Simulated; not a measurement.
# Tl2S4Cr, r2SCAN: a self-consistent calculation at fixed positions

Program: an electronic-structure code (development build), plane waves with its own PAW datasets. The cell is a crystal's, with a point defect. It was generated, and needn't be a real material.

## Input

Lengths are in Å, energies in eV and positions fractional. Keys for the starting density, mixing and convergence are left out.

```yaml
crystal:
  lattice:
    - [5.302718, 3.0549, 0.026487]
    - [-1.769623, 3.058451, 0.041246]
    - [1.752332, 1.107856, 7.233153]
  atoms:
    - { symbol: Tl, position: [0.328472, 0.448069, 0.508113] }
    - { symbol: Tl, position: [0.830614, 0.967202, 0.495922] }
    - { symbol: S, position: [0.133719, 0.515157, 0.175906] }
    - { symbol: S, position: [0.639323, 0.956707, 0.145228] }
    - { symbol: Cr, position: [0.978893, 0.946017, 0.011022] }
    - { symbol: S, position: [0.417545, 0.955667, 0.800773] }
    - { symbol: S, position: [0.876602, 0.504738, 0.808147] }
kpoints:
  mp_grid: { grid: [3, 5, 3], shift: [0.0, 0.5, 0.0] }
magnetization:
  spin_polarized: false
scf:
  occupations: { method: fermi_dirac, width: 0.0159 }
  lower_state_search: "off"
hamiltonian:
  pseudopotentials: { kind: paw }
  xc: r2scan
basis:
  ecutwfc: 500
```

## Result

- Free energy: -29922.9937 eV per cell, -4274.7134 eV per atom (its zero depends on the PAW datasets)
- Energy extrapolated to zero smearing: -29922.9901 eV per cell
- Valence electrons: 64
- k-points at the start of the run: 23
- Spin: not polarised

Electrons near each atom are the smooth valence density's integral over a sphere (radii in Å: Tl 1.40, S 1.32, Cr 1.40). The spheres may overlap, only waves up to 11 Å⁻¹ are summed, and the values aren't ionic charges.

| Atom | Electrons |
|---|---|
| Tl 1 | 11.20 |
| Tl 2 | 11.21 |
| S 3 | 5.20 |
| S 4 | 5.29 |
| Cr 5 | 13.51 |
| S 6 | 5.07 |
| S 7 | 5.19 |

Long-wave Fourier components of the smooth valence density, as its integral over the cell times exp(-iG·r), in electrons:

| h k l | d, Å | Re | Im |
|---|---|---|---|
| 0 0 1 | 7.223 | -0.89 | 0.49 |
| 1 0 0 | 5.876 | 11.6 | 2.63 |
| 1 0 1 | 5.348 | 10.9 | 0.30 |
| 1 0 -1 | 4.039 | 10.3 | 4.51 |
| 0 0 2 | 3.611 | 18.3 | -3.56 |
| 1 0 2 | 3.551 | 8.88 | 1.04 |
| 0 1 0 | 3.533 | 9.54 | 4.69 |
| 0 1 1 | 3.203 | 9.47 | 4.12 |
| 0 1 -1 | 3.144 | 8.55 | 5.74 |
| 1 -1 0 | 3.039 | 11.4 | 9.84 |
| 2 0 1 | 3.033 | 7.60 | -9.08 |
| 1 1 0 | 3.017 | 4.06 | 17.9 |
| 1 1 1 | 2.961 | 8.30 | -9.40 |
| 2 0 0 | 2.938 | 2.10 | 13.7 |

This state isn't known to be the ground state.
